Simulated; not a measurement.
# Na6Cl8, PBE: a self-consistent calculation at fixed positions

Program: an electronic-structure code (development build), plane waves with its own PAW datasets. The cell is a known structure type with other elements put in, then strained and with its atoms displaced. It was generated, and needn't be a real material.

## Input

Lengths are in Å, energies in eV and positions fractional. Keys for the starting density, mixing and convergence are left out.

```yaml
crystal:
  lattice:
    - [4.025064, 0.015688, -0.021659]
    - [0.046143, 11.835663, 0.022728]
    - [-0.344058, 0.012447, 7.062233]
  atoms:
    - { symbol: Na, position: [0.51848, 0.176201, 0.401486] }
    - { symbol: Na, position: [0.500405, 0.673799, 0.092745] }
    - { symbol: Na, position: [0.503437, 0.82013, 0.583889] }
    - { symbol: Na, position: [0.512405, 0.32706, 0.881918] }
    - { symbol: Cl, position: [0.981227, 0.189463, 0.123392] }
    - { symbol: Cl, position: [0.990443, 0.696147, 0.378617] }
    - { symbol: Cl, position: [0.02789, 0.802968, 0.879588] }
    - { symbol: Cl, position: [0.0021, 0.306732, 0.610814] }
    - { symbol: Na, position: [0.010268, 0.995035, 0.990992] }
    - { symbol: Na, position: [0.989666, 0.501296, 0.497373] }
    - { symbol: Cl, position: [0.445944, 0.950229, 0.253516] }
    - { symbol: Cl, position: [0.570301, 0.444522, 0.268111] }
    - { symbol: Cl, position: [0.573968, 0.038252, 0.756309] }
    - { symbol: Cl, position: [0.445223, 0.553417, 0.748769] }
kpoints:
  mp_grid: { grid: [5, 2, 3], shift: [0.5, 0.5, 0.0] }
magnetization:
  spin_polarized: false
scf:
  occupations: { method: fermi_dirac }
  lower_state_search: "off"
hamiltonian:
  pseudopotentials: { kind: paw }
  xc: pbe
basis:
  ecutwfc: 420
```

## Result

- Free energy: -17573.0092 eV per cell, -1255.2149 eV per atom (its zero depends on the PAW datasets)
- Energy extrapolated to zero smearing: -17572.7582 eV per cell
- Valence electrons: 110
- k-points at the start of the run: 15
- Spin: not polarised

Electrons near each atom are the smooth valence density's integral over a sphere (radii in Å: Na 1.40, Cl 1.28). The spheres may overlap, only waves up to 11 Å⁻¹ are summed, and the values aren't ionic charges.

| Atom | Electrons |
|---|---|
| Na 1 | 8.20 |
| Na 2 | 8.20 |
| Na 3 | 8.21 |
| Na 4 | 8.19 |
| Cl 5 | 6.17 |
| Cl 6 | 6.19 |
| Cl 7 | 6.18 |
| Cl 8 | 6.20 |
| Na 9 | 8.58 |
| Na 10 | 8.60 |
| Cl 11 | 6.13 |
| Cl 12 | 6.15 |
| Cl 13 | 6.15 |
| Cl 14 | 6.15 |

Long-wave Fourier components of the smooth valence density, as its integral over the cell times exp(-iG·r), in electrons:

| h k l | d, Å | Re | Im |
|---|---|---|---|
| 0 1 0 | 11.835 | -0.08 | 1.00 |
| 0 0 1 | 7.060 | -1.87 | 0.38 |
| 0 1 1 | 6.074 | 11.2 | 0.57 |
| 0 1 -1 | 6.053 | 11.4 | 1.35 |
| 0 2 0 | 5.918 | -1.75 | 0.78 |
| 0 2 1 | 4.544 | -10.3 | -0.46 |
| 0 2 -1 | 4.527 | 12.1 | -1.76 |
| 1 0 0 | 4.019 | -13.0 | 2.56 |
| 0 3 0 | 3.945 | 1.54 | 0.02 |
| 1 1 0 | 3.815 | 4.52 | -0.92 |
| 1 -1 0 | 3.796 | -3.89 | -0.55 |
| 1 0 -1 | 3.577 | -0.26 | -1.38 |
| 0 0 2 | 3.530 | 7.38 | 3.61 |
| 0 3 1 | 3.450 | 25.3 | 3.27 |

This state isn't known to be the ground state.
